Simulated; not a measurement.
# La2Al8Co2, PBE: a self-consistent calculation at fixed positions

Program: an electronic-structure code (development build), plane waves with its own PAW datasets. The cell is strained, with displaced atoms. It was generated, and needn't be a real material.

## Input

Lengths are in Å, energies in eV and positions fractional. Keys for the starting density, mixing and convergence are left out.

```yaml
crystal:
  lattice:
    - [7.528015, -0.027655, 0.017529]
    - [-0.014659, 3.999784, -0.022657]
    - [0.015985, -0.038981, 6.821624]
  atoms:
    - { symbol: La, position: [0.232821, 0.981127, 0.376787] }
    - { symbol: La, position: [0.75143, 0.990379, 0.625238] }
    - { symbol: Al, position: [0.995892, 0.965095, 0.013908] }
    - { symbol: Al, position: [0.4831, 0.993944, 0.018972] }
    - { symbol: Al, position: [0.265331, 0.519473, 0.01044] }
    - { symbol: Al, position: [0.749512, 0.470498, 0.947483] }
    - { symbol: Co, position: [0.253725, 0.008535, 0.842388] }
    - { symbol: Co, position: [0.729056, 0.000909, 0.19918] }
    - { symbol: Al, position: [0.045718, 0.502461, 0.725559] }
    - { symbol: Al, position: [0.433132, 0.509553, 0.710509] }
    - { symbol: Al, position: [0.549682, 0.491455, 0.290795] }
    - { symbol: Al, position: [0.954769, 0.518107, 0.338556] }
kpoints:
  mp_grid: { grid: [3, 5, 3], shift: [0.0, 0.5, 0.0] }
magnetization:
  spin_polarized: false
scf:
  occupations: { method: fermi_dirac }
  lower_state_search: "off"
hamiltonian:
  pseudopotentials: { kind: paw }
  xc: pbe
basis:
  ecutwfc: 420
```

## Result

- Free energy: -27056.5216 eV per cell, -2254.7101 eV per atom (its zero depends on the PAW datasets)
- Energy extrapolated to zero smearing: -27056.4559 eV per cell
- Valence electrons: 80
- k-points at the start of the run: 23
- Spin: not polarised

Electrons near each atom are the smooth valence density's integral over a sphere (radii in Å: La 1.40, Al 1.40, Co 1.39). The spheres may overlap, only waves up to 11 Å⁻¹ are summed, and the values aren't ionic charges.

| Atom | Electrons |
|---|---|
| La 1 | 8.38 |
| La 2 | 8.38 |
| Al 3 | 2.43 |
| Al 4 | 2.79 |
| Al 5 | 2.68 |
| Al 6 | 2.31 |
| Co 7 | 17.30 |
| Co 8 | 16.98 |
| Al 9 | 2.29 |
| Al 10 | 2.26 |
| Al 11 | 2.25 |
| Al 12 | 2.16 |

Long-wave Fourier components of the smooth valence density, as the integral over the cell of the density times exp(-iG·r), in electrons:

| h k l | d, Å | Re | Im |
|---|---|---|---|
| 1 0 0 | 7.528 | -1.53 | -0.52 |
| 0 0 1 | 6.821 | 7.38 | -1.32 |
| 1 0 1 | 5.066 | 16.0 | -2.54 |
| 1 0 -1 | 5.043 | -19.9 | -5.42 |
| 0 1 0 | 3.999 | 35.7 | 0.67 |
| 2 0 0 | 3.764 | -35.3 | -3.44 |
| 1 -1 0 | 3.543 | -1.46 | -0.39 |
| 1 1 0 | 3.521 | -1.55 | 0.38 |
| 0 1 -1 | 3.467 | 4.91 | 1.09 |
| 0 1 1 | 3.433 | 6.52 | -2.95 |
| 0 0 2 | 3.411 | -15.7 | 4.97 |
| 2 0 1 | 3.302 | -10.3 | 0.66 |
| 2 0 -1 | 3.289 | -0.71 | -0.46 |
| 1 -1 1 | 3.160 | 15.8 | -0.95 |

This state isn't known to be the ground state. Spin polarisation was switched off, and a magnetic state may lie much lower.
